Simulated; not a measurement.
# C3Ca2, a composed functional: a self-consistent calculation at fixed positions

Program: an electronic-structure code (development build), plane waves with its own PAW datasets. The system is an isolated atom, molecule or cluster in a periodic box.

## Input

Lengths are in Å, energies in eV and positions fractional. Keys for the starting density, mixing and convergence are left out.

```yaml
crystal:
  lattice:
    - [15.315417, 0.0, 0.0]
    - [0.0, 15.315417, 0.0]
    - [0.0, 0.0, 15.315417]
  atoms:
    - { symbol: C, position: [0.5, 0.5, 0.5] }
    - { symbol: C, position: [0.439155245, 0.560844755, 0.5] }
    - { symbol: C, position: [0.37831049, 0.62168951, 0.5] }
    - { symbol: Ca, position: [0.580283181, 0.419716819, 0.378215896] }
    - { symbol: Ca, position: [0.358787896, 0.480477406, 0.378215896] }
kpoints:
  mp_grid: { grid: [1, 1, 1], shift: [0, 0, 0] }
magnetization:
  spin_polarized: false
scf:
  occupations: { method: cold, width: 0.0182 }
hamiltonian:
  pseudopotentials: { kind: paw }
  xc:
    exchange: hjs_pbesol
    correlation: pbesol
    exx: { coeff: 0.306, omega: 0.299 }
basis:
  ecutwfc: 420
```

## Result

- Free energy: -4341.2405 eV per cell, -868.2481 eV per atom (its zero depends on the PAW datasets)
- Valence electrons: 32
- k-points at the start of the run: 1
- Spin: not polarised

Electrons near each atom are the smooth valence density's integral over a sphere (radii in Å: C 1.06, Ca 1.40). The spheres may overlap, only waves up to 11 Å⁻¹ are summed, and the values aren't ionic charges.

| Atom | Electrons |
|---|---|
| C 1 | 3.94 |
| C 2 | 4.67 |
| C 3 | 3.84 |
| Ca 4 | 8.28 |
| Ca 5 | 8.31 |

Long-wave Fourier components of the smooth valence density, as its integral over the cell times exp(-iG·r), in electrons:

| h k l | d, Å | Re | Im |
|---|---|---|---|
| 0 0 1 | 15.315 | -25.8 | -13.0 |
| 0 1 0 | 15.315 | -28.3 | -1.27 |
| 1 0 0 | 15.315 | -25.2 | -7.12 |
| 0 1 1 | 10.830 | 18.8 | 11.3 |
| 0 1 -1 | 10.830 | 26.7 | -12.2 |
| 1 0 1 | 10.830 | 18.7 | 15.8 |
| 1 0 -1 | 10.830 | 22.4 | -3.43 |
| 1 1 0 | 10.830 | 26.1 | 7.70 |
| 1 -1 0 | 10.830 | 18.6 | 5.18 |
| 1 1 1 | 8.842 | -16.3 | -14.8 |
| 1 1 -1 | 8.842 | -26.9 | 4.09 |
| 1 -1 1 | 8.842 | -15.9 | -13.4 |
| 1 -1 -1 | 8.842 | -13.7 | 2.29 |
| 0 0 2 | 7.658 | 12.1 | 17.0 |

This state isn't known to be the ground state.
